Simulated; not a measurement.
# Pb2Hg2I2Se4, a composed functional: a self-consistent calculation at fixed positions

Program: an electronic-structure code (development build), plane waves with its own PAW datasets. The cell is a known structure type with other elements put in, then strained and with its atoms displaced. It was generated, and needn't be a real material.

## Input

Lengths are in Å, energies in eV and positions fractional. Keys for the starting density, mixing and convergence are left out.

```yaml
crystal:
  lattice:
    - [0.005517, 4.141713, 0.00028]
    - [6.730693, -2.061869, 0.009783]
    - [0.139541, -0.000474, -9.998509]
  atoms:
    - { symbol: Pb, position: [0.281925, 0.603561, 0.310394] }
    - { symbol: Pb, position: [0.684639, 0.408529, 0.68823] }
    - { symbol: Hg, position: [0.990985, 0.990694, 0.497264] }
    - { symbol: Hg, position: [0.03623, 0.006627, 0.0009] }
    - { symbol: I, position: [0.371793, 0.714956, 0.911898] }
    - { symbol: I, position: [0.631489, 0.274691, 0.075086] }
    - { symbol: Se, position: [0.912989, 0.86324, 0.257183] }
    - { symbol: Se, position: [0.056757, 0.141002, 0.748605] }
    - { symbol: Se, position: [0.384395, 0.742833, 0.555044] }
    - { symbol: Se, position: [0.686409, 0.29815, 0.432133] }
kpoints:
  mp_grid: { grid: [5, 3, 2], shift: [0.0, 0.0, 0.5] }
magnetization:
  spin_polarized: false
scf:
  occupations: { method: gaussian, width: 0.0251 }
  lower_state_search: "off"
hamiltonian:
  pseudopotentials: { kind: paw }
  xc:
    exchange: { pbe: { weight: 1.0, kappa: 1.261, mu: 0.2348 } }
    correlation: { pbe: { weight: 1.0, beta: 0.0508 } }
basis:
  ecutwfc: 420
```

## Result

- Free energy: -88668.3910 eV per cell, -8866.8391 eV per atom (its zero depends on the PAW datasets)
- Energy extrapolated to zero smearing: -88668.3892 eV per cell
- Valence electrons: 166
- k-points at the start of the run: 15
- Spin: not polarised

Electrons near each atom are the smooth valence density's integral over a sphere (radii in Å: Pb 1.40, Hg 1.40, I 1.40, Se 1.40). The spheres may overlap, only waves up to 11 Å⁻¹ are summed, and the values aren't ionic charges.

| Atom | Electrons |
|---|---|
| Pb 1 | 12.02 |
| Pb 2 | 11.96 |
| Hg 3 | 18.61 |
| Hg 4 | 18.59 |
| I 5 | 15.10 |
| I 6 | 15.12 |
| Se 7 | 15.06 |
| Se 8 | 15.00 |
| Se 9 | 15.03 |
| Se 10 | 14.94 |

Long-wave Fourier components of the smooth valence density, as its integral over the cell times exp(-iG·r), in electrons:

| h k l | d, Å | Re | Im |
|---|---|---|---|
| 0 0 1 | 9.999 | -11.0 | -0.45 |
| 0 1 0 | 6.733 | 24.4 | 1.26 |
| 0 1 1 | 5.617 | 15.6 | -4.22 |
| 0 1 -1 | 5.553 | -3.21 | -3.80 |
| 0 0 2 | 4.999 | 24.2 | 4.03 |
| 0 1 2 | 4.038 | 7.50 | -2.00 |
| 0 1 -2 | 3.990 | 31.8 | 2.08 |
| 1 0 0 | 3.962 | 15.2 | 2.44 |
| 1 -1 0 | 3.956 | 14.8 | 1.17 |
| 1 0 1 | 3.688 | 10.6 | -9.04 |
| 1 -1 -1 | 3.683 | 14.9 | -5.79 |
| 1 0 -1 | 3.679 | -10.8 | -3.57 |
| 1 -1 1 | 3.674 | -5.38 | -1.76 |
| 0 2 0 | 3.366 | -13.2 | 4.37 |

This state isn't known to be the ground state.
